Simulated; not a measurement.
# Be6Os4, PBE: a self-consistent calculation at fixed positions

Program: an electronic-structure code (development build), plane waves with its own PAW datasets. The cell is a known structure type with other elements put in, at an estimated volume. It was generated, and needn't be a real material.

## Input

Lengths are in Å, energies in eV and positions fractional. Keys for the starting density, mixing and convergence are left out.

```yaml
crystal:
  lattice:
    - [0.0, 2.81475, 0.0]
    - [5.503396, -1.407375, 0.0]
    - [-2.092215, 1.407375, -6.513909]
  atoms:
    - { symbol: Be, position: [0.65905, 0.80645, 0.48835] }
    - { symbol: Be, position: [0.34095, 0.19355, 0.51165] }
    - { symbol: Be, position: [0.76925, 0.65605, 0.11755] }
    - { symbol: Be, position: [0.23075, 0.34395, 0.88245] }
    - { symbol: Os, position: [0.40983, 0.76774, 0.94808] }
    - { symbol: Os, position: [0.59017, 0.23226, 0.05192] }
    - { symbol: Be, position: [0.95035, 0.63169, 0.73099] }
    - { symbol: Be, position: [0.04965, 0.36831, 0.26901] }
    - { symbol: Os, position: [0.1369, 0.98072, 0.70692] }
    - { symbol: Os, position: [0.8631, 0.01928, 0.29308] }
kpoints:
  mp_grid: { grid: [7, 4, 3], shift: [0.0, 0.5, 0.0] }
magnetization:
  spin_polarized: false
scf:
  occupations: { method: gaussian, width: 0.2233 }
  lower_state_search: "off"
hamiltonian:
  pseudopotentials: { kind: paw }
  xc: pbe
basis:
  ecutwfc: 420
```

## Result

- Free energy: -46082.4229 eV per cell, -4608.2423 eV per atom (its zero depends on the PAW datasets)
- Energy extrapolated to zero smearing: -46082.3690 eV per cell
- Valence electrons: 76
- k-points at the start of the run: 42
- Spin: not polarised

Electrons near each atom are the smooth valence density's integral over a sphere (radii in Å: Be 1.31, Os 1.40). The spheres may overlap, only waves up to 11 Å⁻¹ are summed, and the values aren't ionic charges.

| Atom | Electrons |
|---|---|
| Be 1 | 3.28 |
| Be 2 | 3.28 |
| Be 3 | 3.86 |
| Be 4 | 3.86 |
| Os 5 | 15.86 |
| Os 6 | 15.86 |
| Be 7 | 3.58 |
| Be 8 | 3.58 |
| Os 9 | 15.74 |
| Os 10 | 15.74 |

Long-wave Fourier components of the smooth valence density, as its integral over the cell times exp(-iG·r), in electrons:

| h k l | d, Å | Re | Im |
|---|---|---|---|
| 0 0 1 | 6.514 | 18.0 | 0.00 |
| 0 1 0 | 5.240 | 26.6 | 0.00 |
| 0 1 -1 | 4.875 | 5.39 | 0.00 |
| 0 1 1 | 3.583 | -14.5 | 0.00 |
| 0 0 2 | 3.257 | -1.15 | 0.00 |
| 0 1 -2 | 3.247 | -4.28 | 0.00 |
| 0 2 -1 | 2.738 | -14.6 | 0.00 |
| 1 0 0 | 2.704 | -2.59 | 0.00 |
| 1 -1 1 | 2.704 | -2.59 | 0.00 |
| 0 2 0 | 2.620 | -1.51 | 0.00 |
| 1 0 1 | 2.620 | -0.22 | 0.00 |
| 1 -1 0 | 2.620 | -0.22 | 0.00 |
| 0 1 2 | 2.450 | -17.2 | 0.00 |
| 0 2 -2 | 2.438 | -22.2 | 0.00 |

This state isn't known to be the ground state.
